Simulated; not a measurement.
# Ti4Ca2O8, PBE +U: a self-consistent calculation at fixed positions

Program: an electronic-structure code (development build), plane waves with its own PAW datasets. The cell matches entry 1008153 of the Crystallography Open Database, at 0.980 times its volume per atom.

## Input

Lengths are in Å, energies in eV and positions fractional. Keys for the starting density, mixing and convergence are left out.

```yaml
crystal:
  lattice:
    - [-4.83089487, 0.0, 1.55748805]
    - [0.0, -9.90912042, 0.0]
    - [4.83089487, 0.0, 1.55748805]
  atoms:
    - { symbol: Ti, position: [0.874, 0.935, 0.126], spin: 1.0 }
    - { symbol: Ti, position: [0.126, 0.065, 0.874], spin: 1.0 }
    - { symbol: Ti, position: [0.874, 0.565, 0.126], spin: 1.0 }
    - { symbol: Ti, position: [0.126, 0.435, 0.874], spin: 1.0 }
    - { symbol: Ca, position: [0.616, 0.75, 0.384] }
    - { symbol: Ca, position: [0.384, 0.25, 0.616] }
    - { symbol: O, position: [0.5, 0.0, 0.5] }
    - { symbol: O, position: [0.5, 0.5, 0.5] }
    - { symbol: O, position: [0.94, 0.75, 0.06] }
    - { symbol: O, position: [0.06, 0.25, 0.94] }
    - { symbol: O, position: [0.764, 0.1, 0.236] }
    - { symbol: O, position: [0.236, 0.9, 0.764] }
    - { symbol: O, position: [0.764, 0.4, 0.236] }
    - { symbol: O, position: [0.236, 0.6, 0.764] }
kpoints:
  mp_grid: { grid: [6, 2, 6], shift: [0.5, 0.0, 0.5] }
magnetization:
  spin_polarized: true
scf:
  occupations: { method: fermi_dirac, width: 0.0267 }
hamiltonian:
  pseudopotentials: { kind: paw }
  xc: pbe
  hubbard:
    projectors: all-electron-ortho-atomic
    sites: [{ species: Ti, l: d, u_eff: 6.42 }]
basis:
  ecutwfc: 420
```

## Result

- Free energy: -18175.6782 eV per cell, -1298.2627 eV per atom (its zero depends on the PAW datasets)
- Energy extrapolated to zero smearing: -18175.6782 eV per cell
- Valence electrons: 116
- k-points at the start of the run: 36 (the crystal's symmetry wasn't imposed)
- Spin: collinear
- Total spin moment of the cell: about 0.0 μB

Electrons near each atom are the smooth valence density's integral over a sphere (radii in Å: Ti 1.40, Ca 1.40, O 0.95). The spheres may overlap, only waves up to 11 Å⁻¹ are summed, and the values aren't ionic charges. The spin moments are the program's own, from other spheres that don't overlap.

| Atom | Electrons | Spin moment, μB |
|---|---|---|
| Ti 1 | 11.63 | -0.67 |
| Ti 2 | 11.63 | 0.67 |
| Ti 3 | 11.63 | 0.67 |
| Ti 4 | 11.63 | -0.67 |
| Ca 5 | 8.70 | 0.00 |
| Ca 6 | 8.70 | 0.00 |
| O 7 | 5.83 | 0.00 |
| O 8 | 5.83 | 0.00 |
| O 9 | 5.83 | 0.00 |
| O 10 | 5.83 | 0.00 |
| O 11 | 5.83 | 0.02 |
| O 12 | 5.83 | -0.02 |
| O 13 | 5.83 | -0.02 |
| O 14 | 5.83 | 0.02 |

Long-wave Fourier components of the smooth valence density, as its integral over the cell times exp(-iG·r), in electrons:

| h k l | d, Å | Re | Im |
|---|---|---|---|
| 0 2 0 | 4.955 | 17.4 | 0.00 |
| 1 0 -1 | 4.831 | -1.51 | 0.00 |
| 1 1 -1 | 4.342 | -5.04 | 0.00 |
| 1 -1 -1 | 4.342 | 5.04 | 0.00 |
| 1 2 -1 | 3.459 | -5.01 | 0.00 |
| 1 -2 -1 | 3.459 | -5.01 | 0.00 |
| 0 0 1 | 2.965 | 12.6 | 0.00 |
| 1 0 0 | 2.965 | 12.6 | 0.00 |
| 0 1 1 | 2.840 | 7.86 | 0.00 |
| 0 1 -1 | 2.840 | -7.86 | 0.00 |
| 1 1 0 | 2.840 | -7.86 | 0.00 |
| 1 -1 0 | 2.840 | 7.86 | 0.00 |
| 1 3 -1 | 2.727 | -26.9 | 0.00 |
| 1 -3 -1 | 2.727 | 26.9 | 0.00 |

This state isn't known to be the ground state.
